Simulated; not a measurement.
# Nb4B8Co4, PBE: a self-consistent calculation at fixed positions

Program: an electronic-structure code (development build), plane waves with its own PAW datasets. The cell matches entry 1510988 of the Crystallography Open Database, at 1.001 times its volume per atom.

## Input

Lengths are in Å, energies in eV and positions fractional. Keys for the starting density, mixing and convergence are left out.

```yaml
crystal:
  lattice:
    - [6.059905, 0.0, 0.0]
    - [0.0, 3.1285, 0.0]
    - [0.0, 0.0, 8.21894]
  atoms:
    - { symbol: Nb, position: [0.135, 0.25, 0.13] }
    - { symbol: Nb, position: [0.365, 0.75, 0.63] }
    - { symbol: Nb, position: [0.635, 0.25, 0.37] }
    - { symbol: Nb, position: [0.865, 0.75, 0.87] }
    - { symbol: B, position: [0.17, 0.25, 0.808] }
    - { symbol: B, position: [0.33, 0.75, 0.308] }
    - { symbol: B, position: [0.67, 0.25, 0.692] }
    - { symbol: B, position: [0.83, 0.75, 0.192] }
    - { symbol: B, position: [0.242, 0.25, 0.404] }
    - { symbol: B, position: [0.258, 0.75, 0.904] }
    - { symbol: B, position: [0.742, 0.25, 0.096] }
    - { symbol: B, position: [0.758, 0.75, 0.596] }
    - { symbol: Co, position: [0.995, 0.25, 0.62] }
    - { symbol: Co, position: [0.505, 0.75, 0.12] }
    - { symbol: Co, position: [0.495, 0.25, 0.88] }
    - { symbol: Co, position: [0.005, 0.75, 0.38] }
kpoints:
  mp_grid: { grid: [3, 6, 3], shift: [0.0, 0.5, 0.0] }
magnetization:
  spin_polarized: false
scf:
  occupations: { method: fermi_dirac }
  lower_state_search: "off"
hamiltonian:
  pseudopotentials: { kind: paw }
  xc: pbe
basis:
  ecutwfc: 420
```

## Result

- Free energy: -39969.9900 eV per cell, -2498.1244 eV per atom (its zero depends on the PAW datasets)
- Energy extrapolated to zero smearing: -39969.8202 eV per cell
- Valence electrons: 144
- k-points at the start of the run: 12
- Spin: not polarised

Electrons near each atom are the smooth valence density's integral over a sphere (radii in Å: Nb 1.40, B 1.15, Co 1.39). The spheres may overlap, only waves up to 11 Å⁻¹ are summed, and the values aren't ionic charges.

| Atom | Electrons |
|---|---|
| Nb 1 | 11.55 |
| Nb 2 | 11.55 |
| Nb 3 | 11.55 |
| Nb 4 | 11.55 |
| B 5 | 3.42 |
| B 6 | 3.42 |
| B 7 | 3.42 |
| B 8 | 3.42 |
| B 9 | 3.20 |
| B 10 | 3.20 |
| B 11 | 3.20 |
| B 12 | 3.20 |
| Co 13 | 17.63 |
| Co 14 | 17.63 |
| Co 15 | 17.63 |
| Co 16 | 17.63 |

Long-wave Fourier components of the smooth valence density, as its integral over the cell times exp(-iG·r), in electrons:

| h k l | d, Å | Re | Im |
|---|---|---|---|
| 1 0 1 | 4.878 | -24.7 | 0.00 |
| 1 0 -1 | 4.878 | -24.7 | 0.00 |
| 0 0 2 | 4.109 | -1.91 | 0.00 |
| 1 0 2 | 3.401 | -11.4 | 0.00 |
| 1 0 -2 | 3.401 | 11.4 | 0.00 |
| 2 0 0 | 3.030 | 38.7 | 0.00 |
| 0 1 1 | 2.924 | 17.0 | 0.00 |
| 0 1 -1 | 2.924 | -17.0 | 0.00 |
| 2 0 1 | 2.843 | -16.7 | 0.00 |
| 2 0 -1 | 2.843 | 16.7 | 0.00 |
| 1 1 1 | 2.633 | -10.5 | 0.00 |
| 1 1 -1 | 2.633 | -10.5 | 0.00 |
| 1 -1 1 | 2.633 | 10.5 | 0.00 |
| 1 -1 -1 | 2.633 | 10.5 | 0.00 |

This state isn't known to be the ground state.
